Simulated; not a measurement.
# Ge7TlSm4Li4, PBE: a self-consistent calculation at fixed positions

Program: an electronic-structure code (development build), plane waves with its own PAW datasets. The cell is a crystal's, with a point defect. It was generated, and needn't be a real material.

## Input

Lengths are in Å, energies in eV and positions fractional. Keys for the starting density, mixing and convergence are left out.

```yaml
crystal:
  lattice:
    - [8.206969, 0.136385, -0.183906]
    - [0.068535, 3.843389, -0.039994]
    - [-0.249296, -0.107887, 10.513214]
  atoms:
    - { symbol: Ge, position: [0.2023, 0.223854, 0.044542] }
    - { symbol: Ge, position: [0.266838, 0.782268, 0.561296] }
    - { symbol: Ge, position: [0.728508, 0.240131, 0.44385] }
    - { symbol: Ge, position: [0.785982, 0.725965, 0.947185] }
    - { symbol: Ge, position: [0.160533, 0.237883, 0.695497] }
    - { symbol: Tl, position: [0.340294, 0.69239, 0.183581] }
    - { symbol: Ge, position: [0.663035, 0.22092, 0.807058] }
    - { symbol: Ge, position: [0.845925, 0.779569, 0.32494] }
    - { symbol: Sm, position: [0.118431, 0.246809, 0.365193] }
    - { symbol: Sm, position: [0.376172, 0.777847, 0.859265] }
    - { symbol: Sm, position: [0.657301, 0.260586, 0.132389] }
    - { symbol: Sm, position: [0.871144, 0.770549, 0.645108] }
    - { symbol: Li, position: [0.479592, 0.257815, 0.606584] }
    - { symbol: Li, position: [0.9964, 0.730848, 0.098939] }
    - { symbol: Li, position: [0.99457, 0.3035, 0.895084] }
    - { symbol: Li, position: [0.534594, 0.728874, 0.392925] }
kpoints:
  mp_grid: { grid: [3, 5, 2], shift: [0.0, 0.0, 0.5] }
magnetization:
  spin_polarized: false
scf:
  occupations: { method: fermi_dirac }
  lower_state_search: "off"
hamiltonian:
  pseudopotentials: { kind: paw }
  xc: pbe
basis:
  ecutwfc: 420
```

## Result

- Free energy: -75295.6632 eV per cell, -4705.9790 eV per atom (its zero depends on the PAW datasets)
- Energy extrapolated to zero smearing: -75294.0534 eV per cell
- Valence electrons: 187
- k-points at the start of the run: 15
- Spin: not polarised

Electrons near each atom are the smooth valence density's integral over a sphere (radii in Å: Ge 1.40, Tl 1.40, Sm 1.40, Li 1.40). The spheres may overlap, only waves up to 11 Å⁻¹ are summed, and the values aren't ionic charges.

| Atom | Electrons |
|---|---|
| Ge 1 | 13.03 |
| Ge 2 | 13.02 |
| Ge 3 | 13.09 |
| Ge 4 | 13.07 |
| Ge 5 | 13.04 |
| Tl 6 | 11.54 |
| Ge 7 | 13.02 |
| Ge 8 | 13.11 |
| Sm 9 | 13.68 |
| Sm 10 | 13.70 |
| Sm 11 | 13.70 |
| Sm 12 | 13.70 |
| Li 13 | 2.85 |
| Li 14 | 3.01 |
| Li 15 | 3.07 |
| Li 16 | 2.91 |

Long-wave Fourier components of the smooth valence density, as its integral over the cell times exp(-iG·r), in electrons:

| h k l | d, Å | Re | Im |
|---|---|---|---|
| 0 0 1 | 10.504 | 0.22 | 4.42 |
| 1 0 0 | 8.197 | 7.46 | 4.22 |
| 1 0 -1 | 6.610 | -20.8 | 3.16 |
| 1 0 1 | 6.324 | -12.4 | -2.35 |
| 0 0 2 | 5.252 | -0.64 | 3.12 |
| 1 0 -2 | 4.516 | 23.6 | -0.38 |
| 1 0 2 | 4.333 | -20.0 | -0.59 |
| 2 0 0 | 4.098 | -54.4 | -2.70 |
| 2 0 -1 | 3.878 | 2.49 | -0.09 |
| 0 1 0 | 3.841 | 6.20 | -3.14 |
| 2 0 1 | 3.760 | -3.84 | -2.45 |
| 0 1 -1 | 3.630 | -1.62 | -7.06 |
| 0 1 1 | 3.585 | -7.98 | 4.32 |
| 1 1 0 | 3.524 | 0.54 | -1.45 |

This state isn't known to be the ground state.
